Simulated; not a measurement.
# Mn4As2, r2SCAN with spin-orbit coupling: a self-consistent calculation at fixed positions

Program: an electronic-structure code (development build), plane waves with its own PAW datasets. The cell is strained, with displaced atoms. It was generated, and needn't be a real material.

## Input

Lengths are in Å, energies in eV and positions fractional. Keys for the starting density, mixing and convergence are left out.

```yaml
crystal:
  lattice:
    - [3.877743, -0.037077, -0.02533]
    - [-0.037077, 3.757131, 0.006846]
    - [-0.042192, 0.011403, 6.324628]
  atoms:
    - { symbol: Mn, position: [0.971682, 0.048044, 0.008983] }
    - { symbol: Mn, position: [0.51682, 0.49431, 0.979021] }
    - { symbol: Mn, position: [0.453463, 0.980452, 0.644408] }
    - { symbol: Mn, position: [0.028009, 0.519489, 0.3307] }
    - { symbol: As, position: [0.495592, 0.025391, 0.246248] }
    - { symbol: As, position: [0.934047, 0.502121, 0.743104] }
kpoints:
  mp_grid: { grid: [5, 5, 3], shift: [0.0, 0.0, 0.0] }
magnetization:
  noncollinear: true
  spin_orbit: true
scf:
  occupations: { method: fermi_dirac, width: 0.0102 }
hamiltonian:
  pseudopotentials: { kind: paw_fr }
  xc: r2scan
basis:
  ecutwfc: 500
```

## Result

- Free energy: -25329.7781 eV per cell, -4221.6297 eV per atom (its zero depends on the PAW datasets)
- Energy extrapolated to zero smearing: -25329.7764 eV per cell
- Valence electrons: 90
- k-points at the start of the run: 38
- Spin: spinor wavefunctions, with every site's spin moment under 0.01 μB

Electrons near each atom are the smooth valence density's integral over a sphere (radii in Å: Mn 1.40, As 1.40). The spheres may overlap, only waves up to 11 Å⁻¹ are summed, and the values aren't ionic charges.

| Atom | Electrons |
|---|---|
| Mn 1 | 14.77 |
| Mn 2 | 14.84 |
| Mn 3 | 14.20 |
| Mn 4 | 14.21 |
| As 5 | 14.37 |
| As 6 | 14.41 |

Long-wave Fourier components of the smooth valence density, as its integral over the cell times exp(-iG·r), in electrons:

| h k l | d, Å | Re | Im |
|---|---|---|---|
| 0 0 1 | 6.324 | 11.9 | -0.16 |
| 1 0 0 | 3.877 | -0.79 | 2.21 |
| 0 1 0 | 3.757 | -0.68 | -2.72 |
| 1 0 -1 | 3.325 | 4.38 | 5.32 |
| 1 0 1 | 3.286 | -3.29 | 6.38 |
| 0 1 1 | 3.235 | -2.98 | -10.2 |
| 0 1 -1 | 3.225 | 0.71 | -0.18 |
| 0 0 2 | 3.162 | -7.92 | -1.10 |
| 1 -1 0 | 2.724 | -18.8 | -3.63 |
| 1 1 0 | 2.672 | -16.5 | -5.35 |
| 1 -1 -1 | 2.513 | 23.2 | 1.48 |
| 1 -1 1 | 2.491 | 31.2 | 5.98 |
| 1 1 -1 | 2.467 | 17.5 | -2.99 |
| 1 0 -2 | 2.466 | -0.75 | -11.4 |

A later search on this cell and these settings reached a state 1049 meV per atom lower, so the state above isn't the ground state.
